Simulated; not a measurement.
# O6Tl6FC2, PBE: a self-consistent calculation at fixed positions

Program: an electronic-structure code (development build), plane waves with its own PAW datasets. The cell is a crystal's, with a point defect. It was generated, and needn't be a real material.

## Input

Lengths are in Å, energies in eV and positions fractional. Keys for the starting density, mixing and convergence are left out.

```yaml
crystal:
  lattice:
    - [3.94439, 6.52446, 0.043096]
    - [-3.75937, 6.478003, 0.051514]
    - [-0.006802, 0.044811, 5.925016]
  atoms:
    - { symbol: O, position: [0.679935, 0.506869, 0.251408] }
    - { symbol: O, position: [0.346349, 0.497677, 0.75521] }
    - { symbol: O, position: [0.809402, 0.178319, 0.246443] }
    - { symbol: O, position: [0.188719, 0.829265, 0.768235] }
    - { symbol: O, position: [0.013923, 0.300239, 0.254305] }
    - { symbol: O, position: [0.985843, 0.703939, 0.771231] }
    - { symbol: Tl, position: [0.233418, 0.919114, 0.229277] }
    - { symbol: Tl, position: [0.752504, 0.095722, 0.742012] }
    - { symbol: Tl, position: [0.829526, 0.747146, 0.260069] }
    - { symbol: Tl, position: [0.162543, 0.243551, 0.769885] }
    - { symbol: F, position: [0.482188, 0.995408, 0.492686] }
    - { symbol: C, position: [0.832799, 0.320008, 0.263621] }
    - { symbol: C, position: [0.165794, 0.666498, 0.74124] }
    - { symbol: Tl, position: [0.422598, 0.318414, 0.261145] }
    - { symbol: Tl, position: [0.584277, 0.678381, 0.755263] }
kpoints:
  mp_grid: { grid: [3, 3, 3], shift: [0.5, 0.5, 0.0] }
magnetization:
  spin_polarized: false
scf:
  occupations: { method: fermi_dirac, width: 0.0758 }
  lower_state_search: "off"
hamiltonian:
  pseudopotentials: { kind: paw }
  xc: pbe
basis:
  ecutwfc: 420
```

## Result

- Free energy: -73377.0535 eV per cell, -4891.8036 eV per atom (its zero depends on the PAW datasets)
- Energy extrapolated to zero smearing: -73377.0252 eV per cell
- Valence electrons: 129
- k-points at the start of the run: 14
- Spin: not polarised

Electrons near each atom are the smooth valence density's integral over a sphere (radii in Å: O 0.95, Tl 1.40, F 0.96, C 1.06). The spheres may overlap, only waves up to 11 Å⁻¹ are summed, and the values aren't ionic charges.

| Atom | Electrons |
|---|---|
| O 1 | 5.86 |
| O 2 | 5.80 |
| O 3 | 6.13 |
| O 4 | 5.86 |
| O 5 | 5.88 |
| O 6 | 5.92 |
| Tl 7 | 11.15 |
| Tl 8 | 11.13 |
| Tl 9 | 11.14 |
| Tl 10 | 11.12 |
| F 11 | 6.64 |
| C 12 | 6.30 |
| C 13 | 5.65 |
| Tl 14 | 11.14 |
| Tl 15 | 11.14 |

Long-wave Fourier components of the smooth valence density, as its integral over the cell times exp(-iG·r), in electrons:

| h k l | d, Å | Re | Im |
|---|---|---|---|
| 1 0 0 | 6.686 | -0.38 | 0.47 |
| 0 1 0 | 6.568 | 3.58 | -0.77 |
| 1 1 0 | 6.500 | 1.58 | -2.55 |
| 0 0 1 | 5.925 | -4.44 | -0.36 |
| 1 0 1 | 4.446 | 18.9 | -3.40 |
| 1 0 -1 | 4.422 | -3.73 | -1.94 |
| 0 1 1 | 4.421 | -17.8 | 0.95 |
| 1 1 1 | 4.411 | -3.25 | 0.09 |
| 0 1 -1 | 4.378 | 7.39 | 1.29 |
| 1 1 -1 | 4.347 | 16.4 | -2.83 |
| 1 -1 0 | 3.851 | 6.21 | -2.21 |
| 2 1 0 | 3.810 | -4.56 | -1.27 |
| 1 2 0 | 3.744 | 4.84 | -2.39 |
| 2 0 0 | 3.343 | -13.5 | -0.08 |

This state isn't known to be the ground state.
